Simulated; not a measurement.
# As2SrRu2, r2SCAN with spin-orbit coupling: a self-consistent calculation at fixed positions

Program: an electronic-structure code (development build), plane waves with its own PAW datasets. The cell is a known structure type with other elements put in, at an estimated volume. It was generated, and needn't be a real material.

## Input

Lengths are in Å, energies in eV and positions fractional. Keys for the starting density, mixing and convergence are left out.

```yaml
crystal:
  lattice:
    - [0.0, 4.145806, 0.0]
    - [4.145806, 0.0, 0.0]
    - [2.072903, 2.072903, -5.723227]
  atoms:
    - { symbol: As, position: [0.375, 0.375, 0.25] }
    - { symbol: As, position: [0.625, 0.625, 0.75] }
    - { symbol: Sr, position: [0.0, 0.0, 0.0] }
    - { symbol: Ru, position: [0.75, 0.25, 0.5], spin: 2, spin_axis: [0.32236, 0.32236, -0.89004] }
    - { symbol: Ru, position: [0.25, 0.75, 0.5], spin: 2, spin_axis: [0.32236, 0.32236, -0.89004] }
kpoints:
  mp_grid: { grid: [5, 5, 3], shift: [0.5, 0.5, 0.5] }
magnetization:
  noncollinear: true
  spin_orbit: true
scf:
  occupations: { method: cold, width: 0.0964 }
hamiltonian:
  pseudopotentials: { kind: paw_fr }
  xc: r2scan
basis:
  ecutwfc: 500
```

## Result

- Free energy: -25045.5974 eV per cell, -5009.1195 eV per atom (its zero depends on the PAW datasets)
- Energy extrapolated to zero smearing: -25045.5983 eV per cell
- Valence electrons: 72
- k-points at the start of the run: 24
- Spin: spinor wavefunctions
- Total spin moment of the cell: about (0.1, 0.1, -0.3) μB

Electrons near each atom are the smooth valence density's integral over a sphere (radii in Å: As 1.40, Sr 1.40, Ru 1.40). The spheres may overlap, only waves up to 11 Å⁻¹ are summed, and the values aren't ionic charges. The spin moments are the program's own, under a smooth weight round each atom that overlaps its neighbours', so an atom can show some of a neighbour's spin and they needn't add up to the total.

| Atom | Electrons | Spin moment (x, y, z), μB |
|---|---|---|
| As 1 | 14.37 | 0.00, 0.00, 0.00 |
| As 2 | 14.37 | 0.00, 0.00, 0.00 |
| Sr 3 | 8.06 | 0.00, 0.00, 0.00 |
| Ru 4 | 15.20 | 0.04, 0.04, -0.13 |
| Ru 5 | 15.20 | 0.04, 0.04, -0.13 |

Long-wave Fourier components of the smooth valence density, as its integral over the cell times exp(-iG·r), in electrons:

| h k l | d, Å | Re | Im |
|---|---|---|---|
| 0 0 1 | 5.723 | -20.0 | 0.00 |
| 0 1 0 | 3.898 | -10.4 | 0.00 |
| 0 1 1 | 3.898 | -10.4 | 0.00 |
| 1 0 0 | 3.898 | -10.4 | 0.00 |
| 1 0 1 | 3.898 | -10.4 | 0.00 |
| 1 1 1 | 2.932 | 5.37 | 0.00 |
| 1 -1 0 | 2.932 | 5.37 | 0.00 |
| 0 0 2 | 2.862 | 3.11 | 0.00 |
| 0 1 2 | 2.808 | 17.8 | 0.00 |
| 0 1 -1 | 2.808 | 17.8 | 0.00 |
| 1 0 2 | 2.808 | 17.8 | 0.00 |
| 1 0 -1 | 2.808 | 17.8 | 0.00 |
| 1 1 0 | 2.609 | 20.6 | 0.00 |
| 1 1 2 | 2.609 | 20.6 | 0.00 |

This state isn't known to be the ground state.
